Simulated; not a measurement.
# W4Te8, r2SCAN: a self-consistent calculation at fixed positions

Program: an electronic-structure code (development build), plane waves with its own PAW datasets. The cell is strained, with displaced atoms. It was generated, and needn't be a real material.

## Input

Lengths are in Å, energies in eV and positions fractional. Keys for the starting density, mixing and convergence are left out.

```yaml
crystal:
  lattice:
    - [6.368675, 0.000177, 0.01727]
    - [9.9e-05, 3.531463, 0.008338]
    - [0.03868, 0.033557, 14.240845]
  atoms:
    - { symbol: W, position: [0.565676, 0.003296, 0.990112] }
    - { symbol: W, position: [0.44647, 0.528934, 0.481854] }
    - { symbol: W, position: [0.863808, 0.457612, 0.97967] }
    - { symbol: W, position: [0.096666, 0.088051, 0.492931] }
    - { symbol: Te, position: [0.285087, 0.492515, 0.083946] }
    - { symbol: Te, position: [0.686687, 0.050925, 0.600775] }
    - { symbol: Te, position: [0.375436, 0.031379, 0.34408] }
    - { symbol: Te, position: [0.647025, 0.490834, 0.825254] }
    - { symbol: Te, position: [0.836487, 0.474027, 0.383038] }
    - { symbol: Te, position: [0.13311, 0.999618, 0.888612] }
    - { symbol: Te, position: [0.80076, 0.032704, 0.13557] }
    - { symbol: Te, position: [0.206915, 0.49659, 0.643322] }
kpoints:
  mp_grid: { grid: [3, 5, 2], shift: [0.5, 0.5, 0.0] }
magnetization:
  spin_polarized: false
scf:
  occupations: { method: fermi_dirac }
  lower_state_search: "off"
hamiltonian:
  pseudopotentials: { kind: paw }
  xc: r2scan
basis:
  ecutwfc: 500
```

## Result

- Free energy: -97546.2860 eV per cell, -8128.8572 eV per atom (its zero depends on the PAW datasets)
- Energy extrapolated to zero smearing: -97546.1914 eV per cell
- Valence electrons: 184
- k-points at the start of the run: 16
- Spin: not polarised

Electrons near each atom are the smooth valence density's integral over a sphere (radii in Å: W 1.40, Te 1.40). The spheres may overlap, only waves up to 11 Å⁻¹ are summed, and the values aren't ionic charges.

| Atom | Electrons |
|---|---|
| W 1 | 12.54 |
| W 2 | 12.44 |
| W 3 | 12.63 |
| W 4 | 12.33 |
| Te 5 | 14.12 |
| Te 6 | 14.11 |
| Te 7 | 14.25 |
| Te 8 | 14.14 |
| Te 9 | 14.16 |
| Te 10 | 14.16 |
| Te 11 | 14.22 |
| Te 12 | 14.15 |

Long-wave Fourier components of the smooth valence density, as the integral over the cell of the density times exp(-iG·r), in electrons:

| h k l | d, Å | Re | Im |
|---|---|---|---|
| 0 0 1 | 14.241 | 0.23 | 2.81 |
| 0 0 2 | 7.120 | 44.6 | 7.48 |
| 1 0 0 | 6.369 | -6.64 | 4.96 |
| 1 0 1 | 5.825 | 4.30 | 13.8 |
| 1 0 -1 | 5.802 | 3.51 | 11.7 |
| 1 0 2 | 4.760 | -0.48 | -2.47 |
| 0 0 3 | 4.747 | 5.51 | -5.00 |
| 1 0 -2 | 4.734 | 3.98 | -1.19 |
| 1 0 3 | 3.816 | -5.61 | 1.21 |
| 1 0 -3 | 3.796 | -4.40 | -8.35 |
| 0 0 4 | 3.560 | -33.5 | -7.98 |
| 0 1 0 | 3.531 | -1.69 | -16.2 |
| 0 1 1 | 3.431 | 1.08 | -5.11 |
| 0 1 -1 | 3.424 | 4.63 | 12.4 |

This state isn't known to be the ground state.
